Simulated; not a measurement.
# Sn2Cd2Se8Li4, a composed functional: a self-consistent calculation at fixed positions

Program: an electronic-structure code (development build), plane waves with its own PAW datasets. The cell is a known structure type with other elements put in, at an estimated volume, with no exact symmetry. It was generated, and needn't be a real material.

## Input

Lengths are in Å, energies in eV and positions fractional. Keys for the starting density, mixing and convergence are left out.

```yaml
crystal:
  lattice:
    - [8.15897413, -0.27493208, -0.03777342]
    - [-0.24081967, 7.4720374, 0.02589979]
    - [-0.03080764, 0.02411658, 6.88630981]
  atoms:
    - { symbol: Sn, position: [0.47885, 0.169815, 0.818573] }
    - { symbol: Sn, position: [0.022686, 0.825461, 0.328501] }
    - { symbol: Cd, position: [0.489931, 0.838696, 0.299958] }
    - { symbol: Cd, position: [0.015464, 0.176194, 0.801949] }
    - { symbol: Se, position: [0.485622, 0.1902, 0.172647] }
    - { symbol: Se, position: [0.012585, 0.836756, 0.661806] }
    - { symbol: Se, position: [0.519821, 0.853371, 0.699865] }
    - { symbol: Se, position: [0.043888, 0.184084, 0.234069] }
    - { symbol: Se, position: [0.240332, 0.326191, 0.677936] }
    - { symbol: Se, position: [0.221512, 0.655917, 0.163295] }
    - { symbol: Se, position: [0.723047, 0.363438, 0.700402] }
    - { symbol: Se, position: [0.763822, 0.691597, 0.182878] }
    - { symbol: Li, position: [0.297149, 0.360159, 0.32867] }
    - { symbol: Li, position: [0.259821, 0.694663, 0.797984] }
    - { symbol: Li, position: [0.736665, 0.357692, 0.298559] }
    - { symbol: Li, position: [0.767622, 0.678845, 0.811749] }
kpoints:
  mp_grid: { grid: [3, 3, 3], shift: [0.5, 0.5, 0.5] }
magnetization:
  spin_polarized: false
scf:
  occupations: { method: fermi_dirac }
  lower_state_search: "off"
hamiltonian:
  pseudopotentials: { kind: paw }
  xc: { exchange: r2scan, correlation: pbesol }
basis:
  ecutwfc: 500
```

## Result

- Free energy: -73357.6621 eV per cell, -4584.8539 eV per atom (its zero depends on the PAW datasets)
- Energy extrapolated to zero smearing: -73357.6621 eV per cell
- Valence electrons: 208
- k-points at the start of the run: 14
- Spin: not polarised

Electrons near each atom are the smooth valence density's integral over a sphere (radii in Å: Sn 1.40, Cd 1.40, Se 1.40, Li 1.40). The spheres may overlap, only waves up to 11 Å⁻¹ are summed, and the values aren't ionic charges.

| Atom | Electrons |
|---|---|
| Sn 1 | 12.29 |
| Sn 2 | 12.39 |
| Cd 3 | 18.60 |
| Cd 4 | 18.75 |
| Se 5 | 15.20 |
| Se 6 | 15.30 |
| Se 7 | 15.10 |
| Se 8 | 14.98 |
| Se 9 | 15.33 |
| Se 10 | 15.19 |
| Se 11 | 15.08 |
| Se 12 | 15.15 |
| Li 13 | 2.97 |
| Li 14 | 2.74 |
| Li 15 | 2.58 |
| Li 16 | 2.80 |

Long-wave Fourier components of the smooth valence density, as its integral over the cell times exp(-iG·r), in electrons:

| h k l | d, Å | Re | Im |
|---|---|---|---|
| 1 0 0 | 8.146 | 1.05 | -11.1 |
| 0 1 0 | 7.460 | 22.4 | -1.14 |
| 0 0 1 | 6.886 | -1.96 | 0.39 |
| 1 -1 0 | 5.691 | 6.33 | -0.89 |
| 1 1 0 | 5.329 | -11.7 | -8.27 |
| 1 0 -1 | 5.282 | -0.29 | -6.31 |
| 1 0 1 | 5.236 | -9.17 | 6.34 |
| 0 1 1 | 5.076 | 32.2 | -11.5 |
| 0 1 -1 | 5.043 | -40.0 | -13.0 |
| 1 -1 -1 | 4.411 | -3.91 | -6.53 |
| 1 -1 1 | 4.363 | -3.42 | 4.70 |
| 1 1 -1 | 4.217 | -8.09 | -3.13 |
| 1 1 1 | 4.212 | 1.04 | 8.94 |
| 2 0 0 | 4.073 | 41.0 | -17.4 |

This state isn't known to be the ground state.
